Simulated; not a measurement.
# Rb2O4H6, a composed functional: a self-consistent calculation at fixed positions

Program: an electronic-structure code (development build), plane waves with its own PAW datasets. The cell is a known structure type with other elements put in, at an estimated volume, with no exact symmetry. It was generated, and needn't be a real material.

## Input

Lengths are in Å, energies in eV and positions fractional. Keys for the starting density, mixing and convergence are left out.

```yaml
crystal:
  lattice:
    - [0.03743032, 4.28322886, -0.0442514]
    - [4.14776646, 0.03743032, -0.04621072]
    - [2.17416347, 2.23843658, -7.40732016]
  atoms:
    - { symbol: Rb, position: [0.897443, 0.139657, 0.740155] }
    - { symbol: Rb, position: [0.142367, 0.848492, 0.239583] }
    - { symbol: O, position: [0.720989, 0.427799, 0.088114] }
    - { symbol: O, position: [0.434602, 0.70737, 0.598182] }
    - { symbol: O, position: [0.282977, 0.529448, 0.905322] }
    - { symbol: O, position: [0.523158, 0.295817, 0.409019] }
    - { symbol: H, position: [0.613452, 0.377246, 0.233113] }
    - { symbol: H, position: [0.414658, 0.647399, 0.743086] }
    - { symbol: H, position: [0.464302, 0.506324, 0.99468] }
    - { symbol: H, position: [0.455466, 0.972863, 0.497651] }
    - { symbol: H, position: [0.006595, 0.521103, 0.003172] }
    - { symbol: H, position: [0.488661, 0.506946, 0.499976] }
kpoints:
  mp_grid: { grid: [5, 5, 3], shift: [0.0, 0.0, 0.0] }
magnetization:
  spin_polarized: false
scf:
  occupations: { method: fermi_dirac, width: 0.0302 }
  lower_state_search: "off"
hamiltonian:
  pseudopotentials: { kind: paw }
  xc:
    exchange: { pbe: { weight: 1.0, kappa: 0.634, mu: 0.2735 } }
    correlation: lda
basis:
  ecutwfc: 420
```

## Result

- Free energy: -9083.7839 eV per cell, -756.9820 eV per atom (its zero depends on the PAW datasets)
- Energy extrapolated to zero smearing: -9083.7839 eV per cell
- Valence electrons: 48
- k-points at the start of the run: 38
- Spin: not polarised

Electrons near each atom are the smooth valence density's integral over a sphere (radii in Å: Rb 1.40, O 0.95, H 0.66). The spheres may overlap, only waves up to 11 Å⁻¹ are summed, and the values aren't ionic charges.

| Atom | Electrons |
|---|---|
| Rb 1 | 7.46 |
| Rb 2 | 7.46 |
| O 3 | 5.87 |
| O 4 | 5.94 |
| O 5 | 5.88 |
| O 6 | 5.80 |
| H 7 | 0.94 |
| H 8 | 0.96 |
| H 9 | 0.71 |
| H 10 | 0.81 |
| H 11 | 0.82 |
| H 12 | 0.72 |

Long-wave Fourier components of the smooth valence density, as its integral over the cell times exp(-iG·r), in electrons:

| h k l | d, Å | Re | Im |
|---|---|---|---|
| 0 0 1 | 7.360 | 0.19 | 0.37 |
| 1 0 1 | 4.135 | 8.13 | 1.71 |
| 1 0 0 | 4.089 | -6.42 | -2.60 |
| 0 1 1 | 4.014 | -6.76 | -0.53 |
| 0 1 0 | 3.969 | -8.13 | -0.86 |
| 0 0 2 | 3.680 | -1.00 | -1.46 |
| 1 0 2 | 3.260 | -4.81 | -0.65 |
| 0 1 2 | 3.202 | -4.59 | -2.24 |
| 1 0 -1 | 3.194 | 5.95 | 0.17 |
| 0 1 -1 | 3.133 | -5.84 | -0.52 |
| 1 1 1 | 3.005 | 1.25 | 0.26 |
| 1 -1 0 | 2.953 | -1.92 | 0.40 |
| 1 1 2 | 2.812 | -18.8 | -1.51 |
| 1 1 0 | 2.753 | 17.1 | 0.27 |

This state isn't known to be the ground state.
